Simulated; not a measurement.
# P6V8, r2SCAN: a self-consistent calculation at fixed positions

Program: an electronic-structure code (development build), plane waves with its own PAW datasets. The cell is a known structure type with other elements put in, at an estimated volume. It was generated, and needn't be a real material.

## Input

Lengths are in Å, energies in eV and positions fractional. Keys for the starting density, mixing and convergence are left out.

```yaml
crystal:
  lattice:
    - [0.0, 3.246165, 0.0]
    - [6.565955, -1.623083, 0.0]
    - [1.612472, 0.0, -8.682334]
  atoms:
    - { symbol: P, position: [0.06945, 0.1389, 0.73377] }
    - { symbol: P, position: [0.93055, 0.8611, 0.26623] }
    - { symbol: V, position: [0.0, 0.0, 0.0] }
    - { symbol: P, position: [0.82122, 0.64244, 0.65173] }
    - { symbol: P, position: [0.17878, 0.35756, 0.34827] }
    - { symbol: V, position: [0.0, 0.0, 0.5] }
    - { symbol: V, position: [0.4382, 0.8764, 0.72691] }
    - { symbol: V, position: [0.5618, 0.1236, 0.27309] }
    - { symbol: V, position: [0.22512, 0.45024, 0.82253] }
    - { symbol: V, position: [0.77488, 0.54976, 0.17747] }
    - { symbol: P, position: [0.35916, 0.71832, 0.98957] }
    - { symbol: P, position: [0.64084, 0.28168, 0.01043] }
    - { symbol: V, position: [0.65796, 0.31592, 0.5556] }
    - { symbol: V, position: [0.34204, 0.68408, 0.4444] }
kpoints:
  mp_grid: { grid: [6, 3, 2], shift: [0.0, 0.5, 0.0] }
magnetization:
  spin_polarized: false
scf:
  occupations: { method: fermi_dirac, width: 0.0305 }
  lower_state_search: "off"
hamiltonian:
  pseudopotentials: { kind: paw }
  xc: r2scan
basis:
  ecutwfc: 500
```

## Result

- Free energy: -27904.1348 eV per cell, -1993.1525 eV per atom (its zero depends on the PAW datasets)
- Energy extrapolated to zero smearing: -27904.1187 eV per cell
- Valence electrons: 134
- k-points at the start of the run: 20
- Spin: not polarised

Electrons near each atom are the smooth valence density's integral over a sphere (radii in Å: P 1.39, V 1.40). The spheres may overlap, only waves up to 11 Å⁻¹ are summed, and the values aren't ionic charges.

| Atom | Electrons |
|---|---|
| P 1 | 5.28 |
| P 2 | 5.28 |
| V 3 | 12.49 |
| P 4 | 5.24 |
| P 5 | 5.24 |
| V 6 | 12.76 |
| V 7 | 12.74 |
| V 8 | 12.74 |
| V 9 | 12.56 |
| V 10 | 12.56 |
| P 11 | 4.92 |
| P 12 | 4.92 |
| V 13 | 12.55 |
| V 14 | 12.55 |

Long-wave Fourier components of the smooth valence density, as its integral over the cell times exp(-iG·r), in electrons:

| h k l | d, Å | Re | Im |
|---|---|---|---|
| 0 0 1 | 8.682 | -12.9 | 0.00 |
| 0 1 0 | 6.456 | 7.02 | 0.00 |
| 0 1 1 | 5.703 | -4.43 | 0.00 |
| 0 1 -1 | 4.779 | -0.66 | 0.00 |
| 0 0 2 | 4.341 | 2.05 | 0.00 |
| 0 1 2 | 3.952 | 7.91 | 0.00 |
| 0 1 -2 | 3.332 | 8.57 | 0.00 |
| 0 2 0 | 3.228 | 14.7 | 0.00 |
| 0 2 1 | 3.224 | -9.53 | 0.00 |
| 1 0 0 | 3.148 | -2.79 | 0.00 |
| 1 -1 0 | 3.148 | -2.79 | 0.00 |
| 1 0 1 | 3.003 | 23.9 | 0.00 |
| 1 -1 -1 | 3.003 | 23.9 | 0.00 |
| 1 -1 1 | 2.918 | -6.60 | 0.00 |

This state isn't known to be the ground state.
